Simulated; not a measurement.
# FS2Sn, PBE: a self-consistent calculation at fixed positions

Program: an electronic-structure code (development build), plane waves with its own PAW datasets. The cell is a known structure type with other elements put in, at an estimated volume. It was generated, and needn't be a real material.

## Input

Lengths are in Å, energies in eV and positions fractional. Keys for the starting density, mixing and convergence are left out.

```yaml
crystal:
  lattice:
    - [3.301914, 0.0, 0.0]
    - [-1.650957, 2.859547, 0.0]
    - [-1.650957, 0.953182, 7.680476]
  atoms:
    - { symbol: F, position: [0.5, 0.5, 0.5] }
    - { symbol: S, position: [0.264, 0.736, 0.792] }
    - { symbol: S, position: [0.736, 0.264, 0.208] }
    - { symbol: Sn, position: [0.0, 0.0, 0.0] }
kpoints:
  mp_grid: { grid: [6, 6, 3], shift: [0.0, 0.0, 0.0] }
magnetization:
  spin_polarized: false
scf:
  occupations: { method: fermi_dirac }
  lower_state_search: "off"
hamiltonian:
  pseudopotentials: { kind: paw }
  xc: pbe
basis:
  ecutwfc: 420
```

## Result

- Free energy: -8633.9911 eV per cell, -2158.4978 eV per atom (its zero depends on the PAW datasets)
- Energy extrapolated to zero smearing: -8633.9143 eV per cell
- Valence electrons: 33
- k-points at the start of the run: 34
- Spin: not polarised

Electrons near each atom are the smooth valence density's integral over a sphere (radii in Å: F 0.96, S 1.32, Sn 1.40). The spheres may overlap, only waves up to 11 Å⁻¹ are summed, and the values aren't ionic charges.

| Atom | Electrons |
|---|---|
| F 1 | 6.47 |
| S 2 | 5.29 |
| S 3 | 5.29 |
| Sn 4 | 12.57 |

Long-wave Fourier components of the smooth valence density, as its integral over the cell times exp(-iG·r), in electrons:

| h k l | d, Å | Re | Im |
|---|---|---|---|
| 0 0 1 | 7.681 | 8.40 | 0.00 |
| 0 0 2 | 3.840 | 9.78 | 0.00 |
| 0 1 0 | 2.838 | 2.03 | 0.00 |
| 1 0 0 | 2.838 | 2.03 | 0.00 |
| 1 -1 -1 | 2.838 | 2.03 | 0.00 |
| 1 0 -1 | 2.775 | 8.36 | 0.00 |
| 1 -1 0 | 2.775 | 8.36 | 0.00 |
| 0 1 1 | 2.775 | 8.36 | 0.00 |
| 0 1 -1 | 2.561 | 15.4 | 0.00 |
| 1 0 1 | 2.561 | 15.4 | 0.00 |
| 1 -1 -2 | 2.561 | 15.4 | 0.00 |
| 0 0 3 | 2.560 | -0.87 | 0.00 |
| 0 1 2 | 2.430 | 0.36 | 0.00 |
| 1 0 -2 | 2.430 | 0.36 | 0.00 |

This state isn't known to be the ground state.
